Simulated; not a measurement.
# Tl6Y2, PBE: a self-consistent calculation at fixed positions

Program: an electronic-structure code (development build), plane waves with its own PAW datasets. The cell is a known structure type with other elements put in, at an estimated volume. It was generated, and needn't be a real material.

## Input

Lengths are in Å, energies in eV and positions fractional. Keys for the starting density, mixing and convergence are left out.

```yaml
crystal:
  lattice:
    - [3.762659, 5.542281, 0.0]
    - [3.762659, -5.542281, 0.0]
    - [0.0, 0.0, -5.028473]
  atoms:
    - { symbol: Tl, position: [0.3079, 0.1179, 0.75] }
    - { symbol: Tl, position: [0.6921, 0.8821, 0.25] }
    - { symbol: Tl, position: [0.1179, 0.3079, 0.25] }
    - { symbol: Tl, position: [0.8821, 0.6921, 0.75] }
    - { symbol: "Y", position: [0.3679, 0.6321, 0.75] }
    - { symbol: "Y", position: [0.6321, 0.3679, 0.25] }
    - { symbol: Tl, position: [0.8249, 0.1751, 0.75] }
    - { symbol: Tl, position: [0.1751, 0.8249, 0.25] }
kpoints:
  mp_grid: { grid: [3, 3, 4], shift: [0.5, 0.5, 0.0] }
magnetization:
  spin_polarized: false
scf:
  occupations: { method: fermi_dirac }
  lower_state_search: "off"
hamiltonian:
  pseudopotentials: { kind: paw }
  xc: pbe
basis:
  ecutwfc: 420
```

## Result

- Free energy: -76363.0195 eV per cell, -9545.3774 eV per atom (its zero depends on the PAW datasets)
- Energy extrapolated to zero smearing: -76362.9463 eV per cell
- Valence electrons: 100
- k-points at the start of the run: 12
- Spin: not polarised

Electrons near each atom are the smooth valence density's integral over a sphere (radii in Å: Tl 1.40, Y 1.40). The spheres may overlap, only waves up to 11 Å⁻¹ are summed, and the values aren't ionic charges.

| Atom | Electrons |
|---|---|
| Tl 1 | 11.37 |
| Tl 2 | 11.37 |
| Tl 3 | 11.37 |
| Tl 4 | 11.37 |
| Y 5 | 8.81 |
| Y 6 | 8.81 |
| Tl 7 | 11.36 |
| Tl 8 | 11.36 |

Long-wave Fourier components of the smooth valence density, as its integral over the cell times exp(-iG·r), in electrons:

| h k l | d, Å | Re | Im |
|---|---|---|---|
| 1 0 0 | 6.226 | 6.39 | 0.00 |
| 0 1 0 | 6.226 | 6.39 | 0.00 |
| 1 -1 0 | 5.542 | 1.65 | 0.00 |
| 0 1 1 | 3.912 | 1.18 | 0.00 |
| 0 1 -1 | 3.912 | -1.18 | 0.00 |
| 1 0 1 | 3.912 | -1.18 | 0.00 |
| 1 0 -1 | 3.912 | 1.18 | 0.00 |
| 1 1 0 | 3.763 | -0.39 | 0.00 |
| 1 -1 1 | 3.724 | 4.99 | 0.00 |
| 1 -1 -1 | 3.724 | -4.99 | 0.00 |
| 2 -1 0 | 3.317 | -7.58 | 0.00 |
| 1 -2 0 | 3.317 | -7.58 | 0.00 |
| 2 0 0 | 3.113 | -18.9 | 0.00 |
| 0 2 0 | 3.113 | -18.9 | 0.00 |

This state isn't known to be the ground state.
